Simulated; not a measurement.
# Gd2Tl6, PBE +U: a self-consistent calculation at fixed positions

Program: an electronic-structure code (development build), plane waves with its own PAW datasets. The cell matches entry 1523857 of the Crystallography Open Database, at 0.994 times its volume per atom.

## Input

Lengths are in Å, energies in eV and positions fractional. Keys for the starting density, mixing and convergence are left out.

```yaml
crystal:
  lattice:
    - [4.6798125, 4.6798125, 0.0]
    - [4.6798125, -4.6798125, 0.0]
    - [0.0, 0.0, 4.6798125]
  atoms:
    - { symbol: Gd, position: [0.0, 0.0, 0.0], spin: 7.0 }
    - { symbol: Gd, position: [0.5, 0.5, 0.0], spin: -7.0 }
    - { symbol: Tl, position: [0.25, 0.75, 0.5], spin: 0.0 }
    - { symbol: Tl, position: [0.75, 0.25, 0.5], spin: 0.0 }
    - { symbol: Tl, position: [0.25, 0.25, 0.5], spin: 0.0 }
    - { symbol: Tl, position: [0.75, 0.75, 0.5], spin: 0.0 }
    - { symbol: Tl, position: [0.0, 0.5, 0.0], spin: 0.0 }
    - { symbol: Tl, position: [0.5, 0.0, 0.0], spin: 0.0 }
kpoints:
  mp_grid: { grid: [3, 3, 4], shift: [0.0, 0.0, 0.0] }
magnetization:
  spin_polarized: true
scf:
  occupations: { method: tetrahedron }
hamiltonian:
  pseudopotentials: { kind: paw }
  xc: pbe
  hubbard:
    projectors: all-electron-ortho-atomic
    sites: [{ species: Gd, l: f, u: 4.44, j: 0.44 }]
basis:
  ecutwfc: 420
```

## Result

- Free energy: -87330.9557 eV per cell, -10916.3695 eV per atom (its zero depends on the PAW datasets)
- Valence electrons: 114
- k-points at the start of the run: 9
- Spin: collinear
- Total spin moment of the cell: about 0.0 μB

Electrons near each atom are the smooth valence density's integral over a sphere (radii in Å: Gd 1.40, Tl 1.40). The spheres may overlap, only waves up to 11 Å⁻¹ are summed, and the values aren't ionic charges. The spin moments are the program's own, from other spheres that don't overlap.

| Atom | Electrons | Spin moment, μB |
|---|---|---|
| Gd 1 | 15.69 | 7.21 |
| Gd 2 | 15.69 | -7.21 |
| Tl 3 | 11.36 | 0.00 |
| Tl 4 | 11.36 | 0.00 |
| Tl 5 | 11.36 | 0.00 |
| Tl 6 | 11.36 | 0.00 |
| Tl 7 | 11.37 | 0.00 |
| Tl 8 | 11.37 | 0.00 |

Long-wave Fourier components of the smooth valence density, as its integral over the cell times exp(-iG·r), in electrons:

| h k l | d, Å | Re | Im |
|---|---|---|---|
| 0 0 1 | 4.680 | 8.12 | 0.00 |
| 1 1 0 | 4.680 | 8.10 | 0.00 |
| 1 -1 0 | 4.680 | 8.10 | 0.00 |
| 0 2 0 | 3.309 | 7.01 | 0.00 |
| 1 1 1 | 3.309 | 7.02 | 0.00 |
| 1 1 -1 | 3.309 | 7.02 | 0.00 |
| 1 -1 1 | 3.309 | 7.02 | 0.00 |
| 1 -1 -1 | 3.309 | 7.02 | 0.00 |
| 2 0 0 | 3.309 | 7.01 | 0.00 |
| 0 2 1 | 2.702 | 55.2 | 0.00 |
| 0 2 -1 | 2.702 | 55.2 | 0.00 |
| 2 0 1 | 2.702 | 55.2 | 0.00 |
| 2 0 -1 | 2.702 | 55.2 | 0.00 |
| 0 0 2 | 2.340 | 45.8 | 0.00 |

This state isn't known to be the ground state.
